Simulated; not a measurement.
# Ti4Ir4, r2SCAN: a self-consistent calculation at fixed positions

Program: an electronic-structure code (development build), plane waves with its own PAW datasets. The cell is a crystal's, with a point defect. It was generated, and needn't be a real material.

## Input

Lengths are in Å, energies in eV and positions fractional. Keys for the starting density, mixing and convergence are left out.

```yaml
crystal:
  lattice:
    - [4.272035, -0.005384, 0.006661]
    - [-0.005384, 4.252318, 0.017413]
    - [0.011177, 0.02922, 7.139574]
  atoms:
    - { symbol: Ti, position: [0.977677, 0.49631, 0.253852] }
    - { symbol: Ti, position: [0.028162, 0.52176, 0.750076] }
    - { symbol: Ti, position: [0.51972, 0.006479, 0.241233] }
    - { symbol: Ir, position: [0.507923, 0.978247, 0.736475] }
    - { symbol: Ti, position: [0.994658, 0.997772, 0.994112] }
    - { symbol: Ir, position: [0.013629, 0.006365, 0.485907] }
    - { symbol: Ir, position: [0.479046, 0.479507, 0.002879] }
    - { symbol: Ir, position: [0.515439, 0.501798, 0.502193] }
kpoints:
  mp_grid: { grid: [4, 4, 3], shift: [0.5, 0.5, 0.0] }
magnetization:
  spin_polarized: false
scf:
  occupations: { method: fermi_dirac }
  lower_state_search: "off"
hamiltonian:
  pseudopotentials: { kind: paw }
  xc: r2scan
basis:
  ecutwfc: 500
```

## Result

- Free energy: -57816.7579 eV per cell, -7227.0947 eV per atom (its zero depends on the PAW datasets)
- Energy extrapolated to zero smearing: -57816.6062 eV per cell
- Valence electrons: 116
- k-points at the start of the run: 24
- Spin: not polarised

Electrons near each atom are the smooth valence density's integral over a sphere (radii in Å: Ti 1.40, Ir 1.40). The spheres may overlap, only waves up to 11 Å⁻¹ are summed, and the values aren't ionic charges.

| Atom | Electrons |
|---|---|
| Ti 1 | 10.98 |
| Ti 2 | 10.90 |
| Ti 3 | 10.98 |
| Ir 4 | 15.96 |
| Ti 5 | 10.94 |
| Ir 6 | 15.95 |
| Ir 7 | 16.00 |
| Ir 8 | 15.99 |

Long-wave Fourier components of the smooth valence density, as the integral over the cell of the density times exp(-iG·r), in electrons:

| h k l | d, Å | Re | Im |
|---|---|---|---|
| 0 0 1 | 7.139 | -5.44 | 3.50 |
| 1 0 0 | 4.272 | -7.68 | 0.20 |
| 0 1 0 | 4.252 | 0.03 | 0.53 |
| 1 0 1 | 3.671 | 0.01 | -5.60 |
| 0 1 1 | 3.667 | -6.97 | 1.49 |
| 1 0 -1 | 3.661 | -5.93 | 2.71 |
| 0 1 -1 | 3.640 | -0.19 | -3.90 |
| 0 0 2 | 3.570 | 6.68 | -0.48 |
| 1 -1 0 | 3.018 | 5.72 | 0.77 |
| 1 1 0 | 3.010 | 5.60 | 2.02 |
| 1 -1 -1 | 2.783 | 0.44 | 4.22 |
| 1 1 1 | 2.781 | -3.37 | 2.22 |
| 1 -1 1 | 2.776 | -3.98 | -1.65 |
| 1 1 -1 | 2.766 | -0.63 | 7.81 |

This state isn't known to be the ground state.
